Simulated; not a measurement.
# I4Te2La2, PBE: a self-consistent calculation at fixed positions

Program: an electronic-structure code (development build), plane waves with its own PAW datasets. The cell is a known structure type with other elements put in, at an estimated volume. It was generated, and needn't be a real material.

## Input

Lengths are in Å, energies in eV and positions fractional. Keys for the starting density, mixing and convergence are left out.

```yaml
crystal:
  lattice:
    - [4.589504, 0.0, 0.0]
    - [2.294752, -13.56987, 0.0]
    - [0.0, 0.0, -4.602285]
  atoms:
    - { symbol: I, position: [0.92836, 0.14328, 0.75] }
    - { symbol: I, position: [0.07164, 0.85672, 0.25] }
    - { symbol: I, position: [0.57182, 0.85636, 0.75] }
    - { symbol: I, position: [0.42818, 0.14364, 0.25] }
    - { symbol: Te, position: [0.29663, 0.40674, 0.75] }
    - { symbol: Te, position: [0.70337, 0.59326, 0.25] }
    - { symbol: La, position: [0.17668, 0.64664, 0.75] }
    - { symbol: La, position: [0.82332, 0.35336, 0.25] }
kpoints:
  mp_grid: { grid: [4, 2, 4], shift: [0.0, 0.5, 0.5] }
magnetization:
  spin_polarized: false
scf:
  occupations: { method: fermi_dirac }
  lower_state_search: "off"
hamiltonian:
  pseudopotentials: { kind: paw }
  xc: pbe
basis:
  ecutwfc: 420
```

## Result

- Free energy: -56519.4486 eV per cell, -7064.9311 eV per atom (its zero depends on the PAW datasets)
- Energy extrapolated to zero smearing: -56519.3866 eV per cell
- Valence electrons: 122
- k-points at the start of the run: 8
- Spin: not polarised

Electrons near each atom are the smooth valence density's integral over a sphere (radii in Å: I 1.40, Te 1.40, La 1.40). The spheres may overlap, only waves up to 11 Å⁻¹ are summed, and the values aren't ionic charges.

| Atom | Electrons |
|---|---|
| I 1 | 15.04 |
| I 2 | 15.04 |
| I 3 | 15.04 |
| I 4 | 15.04 |
| Te 5 | 14.20 |
| Te 6 | 14.20 |
| La 7 | 8.09 |
| La 8 | 8.09 |

Long-wave Fourier components of the smooth valence density, as its integral over the cell times exp(-iG·r), in electrons:

| h k l | d, Å | Re | Im |
|---|---|---|---|
| 0 1 0 | 13.570 | 2.64 | 0.00 |
| 0 2 0 | 6.785 | -7.44 | 0.00 |
| 1 0 0 | 4.525 | -1.36 | 0.00 |
| 1 1 0 | 4.525 | -1.36 | 0.00 |
| 0 3 0 | 4.523 | -31.1 | 0.00 |
| 0 1 1 | 4.358 | 3.38 | 0.00 |
| 0 1 -1 | 4.358 | -3.38 | 0.00 |
| 1 2 0 | 4.093 | 6.51 | 0.00 |
| 1 -1 0 | 4.093 | 6.51 | 0.00 |
| 0 2 1 | 3.809 | -10.1 | 0.00 |
| 0 2 -1 | 3.809 | 10.1 | 0.00 |
| 1 3 0 | 3.505 | -13.7 | 0.00 |
| 1 -2 0 | 3.505 | -13.7 | 0.00 |
| 0 4 0 | 3.393 | -62.3 | 0.00 |

This state isn't known to be the ground state.
